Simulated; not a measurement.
# Pd2H8K4, a composed functional: a self-consistent calculation at fixed positions

Program: an electronic-structure code (development build), plane waves with its own PAW datasets. The cell is a slab in vacuum. It was generated, and needn't be a real material.

## Input

Lengths are in Å, energies in eV and positions fractional. Keys for the starting density, mixing and convergence are left out.

```yaml
crystal:
  lattice:
    - [8.091373, 0.0, 0.0]
    - [-0.030044, 7.915403, 0.0]
    - [0.0, 0.0, 13.344223]
  atoms:
    - { symbol: Pd, position: [0.01665, 0.601838, 0.253311] }
    - { symbol: Pd, position: [0.493536, 0.111831, 0.239799] }
    - { symbol: H, position: [0.003344, 0.077169, 0.069123] }
    - { symbol: H, position: [0.490067, 0.881018, 0.232841] }
    - { symbol: H, position: [0.020492, 0.61331, 0.126477] }
    - { symbol: H, position: [0.49712, 0.28523, 0.240881] }
    - { symbol: H, position: [0.183175, 0.607343, 0.227088] }
    - { symbol: H, position: [0.693688, 0.092888, 0.247582] }
    - { symbol: H, position: [0.306641, 0.088025, 0.227976] }
    - { symbol: H, position: [0.788784, 0.605575, 0.235869] }
    - { symbol: K, position: [0.254427, 0.881437, 0.103429] }
    - { symbol: K, position: [0.763598, 0.869064, 0.081565] }
    - { symbol: K, position: [0.261196, 0.368276, 0.087713] }
    - { symbol: K, position: [0.746848, 0.367373, 0.097663] }
kpoints:
  mp_grid: { grid: [3, 3, 1], shift: [0.0, 0.5, 0.0] }
magnetization:
  spin_polarized: false
scf:
  occupations: { method: cold, width: 0.0268 }
  lower_state_search: "off"
hamiltonian:
  pseudopotentials: { kind: paw }
  xc:
    exchange: { pbe: { weight: 1.0, kappa: 0.467, mu: 0.1461 } }
    correlation: pbesol
basis:
  ecutwfc: 420
```

## Result

- Free energy: -20039.3286 eV per cell, -1431.3806 eV per atom (its zero depends on the PAW datasets)
- Energy extrapolated to zero smearing: -20039.3286 eV per cell
- Valence electrons: 80
- k-points at the start of the run: 5
- Spin: not polarised

Electrons near each atom are the smooth valence density's integral over a sphere (radii in Å: Pd 1.40, H 0.66, K 1.40). The spheres may overlap, only waves up to 11 Å⁻¹ are summed, and the values aren't ionic charges.

| Atom | Electrons |
|---|---|
| Pd 1 | 17.47 |
| Pd 2 | 17.86 |
| H 3 | 0.57 |
| H 4 | 0.60 |
| H 5 | 0.61 |
| H 6 | 0.87 |
| H 7 | 0.84 |
| H 8 | 0.66 |
| H 9 | 0.73 |
| H 10 | 0.60 |
| K 11 | 7.86 |
| K 12 | 7.81 |
| K 13 | 7.81 |
| K 14 | 7.81 |

Long-wave Fourier components of the smooth valence density, as the integral over the cell of the density times exp(-iG·r), in electrons:

| h k l | d, Å | Re | Im |
|---|---|---|---|
| 0 0 1 | 13.344 | 31.2 | -61.7 |
| 1 0 0 | 8.091 | -0.40 | -2.53 |
| 0 1 0 | 7.915 | 1.17 | -1.61 |
| 1 0 1 | 6.919 | -2.63 | 1.36 |
| 1 0 -1 | 6.919 | 3.11 | -1.41 |
| 0 1 1 | 6.808 | 0.99 | -1.63 |
| 0 1 -1 | 6.808 | 3.17 | -1.09 |
| 0 0 2 | 6.672 | -26.2 | -32.6 |
| 1 -1 0 | 5.669 | -25.4 | -21.1 |
| 1 1 0 | 5.647 | -24.8 | 21.7 |
| 1 -1 1 | 5.218 | -19.9 | 25.4 |
| 1 -1 -1 | 5.218 | 22.0 | -27.6 |
| 1 1 1 | 5.201 | 19.7 | 25.4 |
| 1 1 -1 | 5.201 | -20.9 | -22.7 |

This state isn't known to be the ground state.
